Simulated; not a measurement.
# Ta2Tb2As6, PBE: a self-consistent calculation at fixed positions

Program: an electronic-structure code (development build), plane waves with its own PAW datasets. The cell is a known structure type with other elements put in, at an estimated volume. It was generated, and needn't be a real material.

## Input

Lengths are in Å, energies in eV and positions fractional. Keys for the starting density, mixing and convergence are left out.

```yaml
crystal:
  lattice:
    - [4.74299047, 0.0, 4.74299047]
    - [0.0, 4.74299047, 0.0]
    - [4.74299047, 0.0, -4.74299047]
  atoms:
    - { symbol: Ta, position: [0.0, 0.5, 0.5] }
    - { symbol: Ta, position: [0.5, 0.5, 0.0] }
    - { symbol: Tb, position: [0.0, 0.0, 0.0] }
    - { symbol: Tb, position: [0.5, 0.0, 0.5] }
    - { symbol: As, position: [0.25, 0.5, 0.25] }
    - { symbol: As, position: [0.75, 0.5, 0.75] }
    - { symbol: As, position: [0.25, 0.5, 0.75] }
    - { symbol: As, position: [0.75, 0.5, 0.25] }
    - { symbol: As, position: [0.0, 0.0, 0.5] }
    - { symbol: As, position: [0.5, 0.0, 0.0] }
kpoints:
  mp_grid: { grid: [3, 4, 3], shift: [0.0, 0.0, 0.0] }
magnetization:
  spin_polarized: true
scf:
  occupations: { method: fermi_dirac }
hamiltonian:
  pseudopotentials: { kind: paw }
  xc: pbe
basis:
  ecutwfc: 420
```

## Result

- Free energy: -68890.2179 eV per cell, -6889.0218 eV per atom (its zero depends on the PAW datasets)
- Energy extrapolated to zero smearing: -68889.9929 eV per cell
- Valence electrons: 154
- k-points at the start of the run: 19 (the crystal's symmetry wasn't imposed)
- Spin: collinear
- Total spin moment of the cell: about 11.3 μB

Electrons near each atom are the smooth valence density's integral over a sphere (radii in Å: Ta 1.40, Tb 1.40, As 1.40). The spheres may overlap, only waves up to 11 Å⁻¹ are summed, and the values aren't ionic charges. The spin moments are the program's own, from other spheres that don't overlap.

| Atom | Electrons | Spin moment, μB |
|---|---|---|
| Ta 1 | 11.96 | 0.00 |
| Ta 2 | 11.96 | 0.00 |
| Tb 3 | 16.64 | 5.62 |
| Tb 4 | 16.64 | 5.62 |
| As 5 | 14.41 | 0.00 |
| As 6 | 14.41 | 0.00 |
| As 7 | 14.41 | 0.00 |
| As 8 | 14.41 | 0.00 |
| As 9 | 14.42 | 0.01 |
| As 10 | 14.42 | 0.01 |

Long-wave Fourier components of the smooth valence density, as its integral over the cell times exp(-iG·r), in electrons:

| h k l | d, Å | Re | Im |
|---|---|---|---|
| 0 1 0 | 4.743 | -14.6 | 0.00 |
| 1 0 1 | 4.743 | -14.7 | 0.00 |
| 1 0 -1 | 4.743 | -14.7 | 0.00 |
| 0 0 2 | 3.354 | 18.2 | 0.00 |
| 1 1 1 | 3.354 | 18.2 | 0.00 |
| 1 1 -1 | 3.354 | 18.3 | 0.00 |
| 1 -1 1 | 3.354 | 18.2 | 0.00 |
| 1 -1 -1 | 3.354 | 18.3 | 0.00 |
| 2 0 0 | 3.354 | 18.2 | 0.00 |
| 0 1 2 | 2.738 | 66.4 | 0.00 |
| 0 1 -2 | 2.738 | 66.4 | 0.00 |
| 2 1 0 | 2.738 | 66.4 | 0.00 |
| 2 -1 0 | 2.738 | 66.4 | 0.00 |
| 0 2 0 | 2.372 | 78.6 | 0.00 |

This state isn't known to be the ground state. An open f shell has many self-consistent states, and a run often ends in a higher one.
